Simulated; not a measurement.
# Fe2Ti2O6, PBE +U: a self-consistent calculation at fixed positions

Program: an electronic-structure code (development build), plane waves with its own PAW datasets. The cell matches entry 9000907 of the Crystallography Open Database, at 1.028 times its volume per atom.

## Input

Lengths are in Å, energies in eV and positions fractional. Keys for the starting density, mixing and convergence are left out.

```yaml
crystal:
  lattice:
    - [2.57762098, 1.48818756, 4.75312704]
    - [-2.57762098, 1.48818756, 4.75312704]
    - [0.0, -2.97638521, 4.75312704]
  atoms:
    - { symbol: Fe, position: [0.35605, 0.35605, 0.35605] }
    - { symbol: Fe, position: [0.64395, 0.64395, 0.64395] }
    - { symbol: Ti, position: [0.14676, 0.14676, 0.14676] }
    - { symbol: Ti, position: [0.85324, 0.85324, 0.85324] }
    - { symbol: O, position: [0.56275, 0.95115, 0.22047] }
    - { symbol: O, position: [0.22047, 0.56275, 0.95115] }
    - { symbol: O, position: [0.95115, 0.22047, 0.56275] }
    - { symbol: O, position: [0.43725, 0.04885, 0.77953] }
    - { symbol: O, position: [0.77953, 0.43725, 0.04885] }
    - { symbol: O, position: [0.04885, 0.77953, 0.43725] }
kpoints:
  mp_grid: { grid: [4, 4, 4], shift: [0.0, 0.0, 0.0] }
magnetization:
  spin_polarized: true
scf:
  occupations: { method: fermi_dirac }
hamiltonian:
  pseudopotentials: { kind: paw }
  xc: pbe
  hubbard:
    projectors: all-electron-ortho-atomic
    sites: [{ species: Fe, l: d, u_eff: 3.31 }]
basis:
  ecutwfc: 420
```

## Result

- Free energy: -17370.2319 eV per cell, -1737.0232 eV per atom (its zero depends on the PAW datasets)
- Energy extrapolated to zero smearing: -17370.2319 eV per cell
- Valence electrons: 92
- k-points at the start of the run: 36 (the crystal's symmetry wasn't imposed)
- Spin: collinear
- Total spin moment of the cell: about 0.0 μB

Electrons near each atom are the smooth valence density's integral over a sphere (radii in Å: Fe 1.40, Ti 1.40, O 0.95). The spheres may overlap, only waves up to 11 Å⁻¹ are summed, and the values aren't ionic charges. The spin moments are the program's own, from other spheres that don't overlap.

| Atom | Electrons | Spin moment, μB |
|---|---|---|
| Fe 1 | 15.27 | 3.40 |
| Fe 2 | 15.27 | -3.40 |
| Ti 3 | 11.86 | -0.01 |
| Ti 4 | 11.86 | 0.01 |
| O 5 | 5.73 | -0.01 |
| O 6 | 5.73 | 0.00 |
| O 7 | 5.73 | 0.00 |
| O 8 | 5.73 | 0.01 |
| O 9 | 5.73 | 0.00 |
| O 10 | 5.73 | 0.00 |

Long-wave Fourier components of the smooth valence density, as its integral over the cell times exp(-iG·r), in electrons:

| h k l | d, Å | Re | Im |
|---|---|---|---|
| 1 1 1 | 4.753 | 4.09 | 0.00 |
| 0 0 1 | 4.261 | -3.16 | 0.00 |
| 1 0 0 | 4.261 | -3.19 | 0.00 |
| 0 1 0 | 4.261 | -3.17 | 0.00 |
| 1 0 1 | 3.784 | -13.6 | 0.00 |
| 0 1 1 | 3.784 | -13.6 | 0.00 |
| 1 1 0 | 3.784 | -13.6 | 0.00 |
| 1 1 2 | 2.786 | -28.5 | 0.00 |
| 2 1 1 | 2.786 | -28.6 | 0.00 |
| 1 2 1 | 2.786 | -28.4 | 0.00 |
| 0 1 -1 | 2.578 | 21.6 | 0.00 |
| 1 0 -1 | 2.578 | 21.6 | 0.00 |
| 1 -1 0 | 2.578 | 21.7 | 0.00 |
| 2 1 2 | 2.403 | 1.40 | 0.00 |

This state isn't known to be the ground state.
